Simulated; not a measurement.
# Pb2Bi2Cl2O4, PBE: a self-consistent calculation at fixed positions

Program: an electronic-structure code (development build), plane waves with its own PAW datasets. The cell is a slab in vacuum. It was generated, and needn't be a real material.

## Input

Lengths are in Å, energies in eV and positions fractional. Keys for the starting density, mixing and convergence are left out.

```yaml
crystal:
  lattice:
    - [5.628345, 0.0, 0.0]
    - [-0.235799, 10.685437, 0.0]
    - [0.0, 0.0, 18.94114843]
  atoms:
    - { symbol: Pb, position: [0.745934, 0.922338, 0.48124281] }
    - { symbol: Pb, position: [0.231017, 0.509884, 0.54055303] }
    - { symbol: Bi, position: [0.747362, 0.283856, 0.44877845] }
    - { symbol: Bi, position: [0.302344, 0.155156, 0.54620437] }
    - { symbol: Cl, position: [0.778663, 0.598287, 0.45596953] }
    - { symbol: Cl, position: [0.225044, 0.829237, 0.53385678] }
    - { symbol: O, position: [0.983262, 0.096123, 0.44875843] }
    - { symbol: O, position: [0.51155, 0.33174, 0.55124157] }
    - { symbol: O, position: [0.963503, 0.298417, 0.53934158] }
    - { symbol: O, position: [0.507419, 0.087724, 0.46175939] }
kpoints:
  mp_grid: { grid: [3, 2, 1], shift: [0.0, 0.5, 0.0] }
magnetization:
  spin_polarized: false
scf:
  occupations: { method: fermi_dirac }
  lower_state_search: "off"
hamiltonian:
  pseudopotentials: { kind: paw }
  xc: pbe
efield:
  axis: 3
  dipole_correction: true
basis:
  ecutwfc: 420
```

## Result

- Free energy: -53032.7109 eV per cell, -5303.2711 eV per atom (its zero depends on the PAW datasets)
- Energy extrapolated to zero smearing: -53032.7088 eV per cell
- Valence electrons: 96
- k-points at the start of the run: 3
- Spin: not polarised

Electrons near each atom are the smooth valence density's integral over a sphere (radii in Å: Pb 1.40, Bi 1.40, Cl 1.28, O 0.95). The spheres may overlap, only waves up to 11 Å⁻¹ are summed, and the values aren't ionic charges.

| Atom | Electrons |
|---|---|
| Pb 1 | 11.82 |
| Pb 2 | 11.67 |
| Bi 3 | 12.64 |
| Bi 4 | 12.70 |
| Cl 5 | 6.12 |
| Cl 6 | 6.15 |
| O 7 | 5.47 |
| O 8 | 5.52 |
| O 9 | 5.53 |
| O 10 | 5.59 |

Long-wave Fourier components of the smooth valence density, as the integral over the cell of the density times exp(-iG·r), in electrons:

| h k l | d, Å | Re | Im |
|---|---|---|---|
| 0 0 1 | 18.941 | -91.2 | 0.95 |
| 0 1 0 | 10.685 | 6.53 | -25.7 |
| 0 0 2 | 9.471 | 77.8 | -1.83 |
| 0 1 1 | 9.307 | -5.95 | 20.5 |
| 0 1 -1 | 9.307 | -7.13 | 27.4 |
| 0 1 2 | 7.088 | 5.33 | -12.4 |
| 0 1 -2 | 7.088 | 7.75 | -25.5 |
| 0 0 3 | 6.314 | -58.6 | 2.56 |
| 1 0 0 | 5.627 | -1.07 | 3.28 |
| 0 1 3 | 5.436 | -4.62 | 2.59 |
| 0 1 -3 | 5.436 | -8.33 | 21.0 |
| 1 0 1 | 5.394 | 14.4 | -4.85 |
| 1 0 -1 | 5.394 | -12.4 | -1.55 |
| 0 2 0 | 5.343 | -2.37 | -1.24 |

This state isn't known to be the ground state.
